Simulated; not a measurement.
# K4Au15GaIn8, r2SCAN: a self-consistent calculation at fixed positions

Program: an electronic-structure code (development build), plane waves with its own PAW datasets. The cell is a crystal's, with a point defect. It was generated, and needn't be a real material.

## Input

Lengths are in Å, energies in eV and positions fractional. Keys for the starting density, mixing and convergence are left out.

```yaml
crystal:
  lattice:
    - [-0.003838, 8.786392, 8.101687]
    - [4.37372, -4.387933, 4.043074]
    - [4.36486, 4.381585, -4.040358]
  atoms:
    - { symbol: K, position: [0.268093, 0.749838, 0.249822] }
    - { symbol: K, position: [0.738173, 0.266192, 0.743741] }
    - { symbol: K, position: [0.001611, 0.520871, 0.456323] }
    - { symbol: K, position: [0.509203, 0.06425, 0.022143] }
    - { symbol: Au, position: [0.13063, 0.086487, 0.192484] }
    - { symbol: Au, position: [0.603908, 0.564723, 0.657995] }
    - { symbol: Au, position: [0.395252, 0.670329, 0.592643] }
    - { symbol: Au, position: [0.876437, 0.24984, 0.148453] }
    - { symbol: Au, position: [0.445622, 0.462533, 0.216361] }
    - { symbol: Au, position: [0.932186, 0.959332, 0.728207] }
    - { symbol: Au, position: [0.018474, 0.665034, 0.932938] }
    - { symbol: Au, position: [0.527884, 0.253087, 0.469622] }
    - { symbol: Au, position: [0.342425, 0.056132, 0.636182] }
    - { symbol: Au, position: [0.87345, 0.636917, 0.17222] }
    - { symbol: Au, position: [0.131596, 0.147805, 0.573762] }
    - { symbol: Au, position: [0.635087, 0.615481, 0.03858] }
    - { symbol: Ga, position: [0.23576, 0.504763, 0.754099] }
    - { symbol: Au, position: [0.697361, 0.996024, 0.296867] }
    - { symbol: Au, position: [0.288204, 0.286405, 0.044885] }
    - { symbol: Au, position: [0.781179, 0.797984, 0.540178] }
    - { symbol: In, position: [0.306626, 0.265962, 0.41346] }
    - { symbol: In, position: [0.820506, 0.813974, 0.900766] }
    - { symbol: In, position: [0.204197, 0.893675, 0.814497] }
    - { symbol: In, position: [0.699909, 0.375807, 0.347256] }
    - { symbol: In, position: [0.430141, 0.442769, 0.841572] }
    - { symbol: In, position: [0.92893, 0.978536, 0.382641] }
    - { symbol: In, position: [0.045737, 0.330852, 0.910995] }
    - { symbol: In, position: [0.50939, 0.867673, 0.493897] }
kpoints:
  mp_grid: { grid: [2, 3, 3], shift: [0.5, 0.0, 0.0] }
magnetization:
  spin_polarized: false
scf:
  occupations: { method: fermi_dirac }
  lower_state_search: "off"
hamiltonian:
  pseudopotentials: { kind: paw }
  xc: r2scan
basis:
  ecutwfc: 500
```

## Result

- Free energy: -252305.8507 eV per cell, -9010.9232 eV per atom (its zero depends on the PAW datasets)
- Energy extrapolated to zero smearing: -252305.7172 eV per cell
- Valence electrons: 438
- k-points at the start of the run: 9
- Spin: not polarised

Electrons near each atom are the smooth valence density's integral over a sphere (radii in Å: K 1.40, Au 1.40, Ga 1.40, In 1.40). The spheres may overlap, only waves up to 11 Å⁻¹ are summed, and the values aren't ionic charges.

| Atom | Electrons |
|---|---|
| K 1 | 7.89 |
| K 2 | 7.90 |
| K 3 | 7.90 |
| K 4 | 7.89 |
| Au 5 | 17.91 |
| Au 6 | 18.15 |
| Au 7 | 18.27 |
| Au 8 | 17.92 |
| Au 9 | 18.09 |
| Au 10 | 18.33 |
| Au 11 | 18.07 |
| Au 12 | 18.20 |
| Au 13 | 18.14 |
| Au 14 | 18.07 |
| Au 15 | 18.03 |
| Au 16 | 17.82 |
| Ga 17 | 12.12 |
| Au 18 | 17.89 |
| Au 19 | 18.11 |
| Au 20 | 18.14 |
| In 21 | 11.73 |
| In 22 | 11.83 |
| In 23 | 11.52 |
| In 24 | 11.78 |
| In 25 | 11.68 |
| In 26 | 11.65 |
| In 27 | 11.61 |
| In 28 | 11.96 |

Long-wave Fourier components of the smooth valence density, as the integral over the cell of the density times exp(-iG·r), in electrons:

| h k l | d, Å | Re | Im |
|---|---|---|---|
| 1 0 0 | 11.912 | -7.87 | 2.13 |
| 0 1 0 | 7.046 | -4.08 | -8.99 |
| 0 0 1 | 7.036 | -20.8 | 0.47 |
| 1 -1 0 | 6.197 | 92.6 | -13.4 |
| 1 0 1 | 6.189 | 77.3 | -0.89 |
| 2 0 0 | 5.956 | -0.87 | 26.7 |
| 0 1 -1 | 5.944 | -6.10 | 2.23 |
| 1 1 0 | 5.939 | -3.71 | 6.07 |
| 1 0 -1 | 5.936 | 10.6 | -3.03 |
| 1 -1 1 | 5.500 | -4.64 | 2.21 |
| 1 1 -1 | 5.154 | -14.3 | -1.44 |
| 2 -1 0 | 4.661 | -6.82 | -4.03 |
| 2 0 1 | 4.657 | 4.42 | 5.03 |
| 2 1 0 | 4.444 | -38.7 | 2.58 |

This state isn't known to be the ground state.
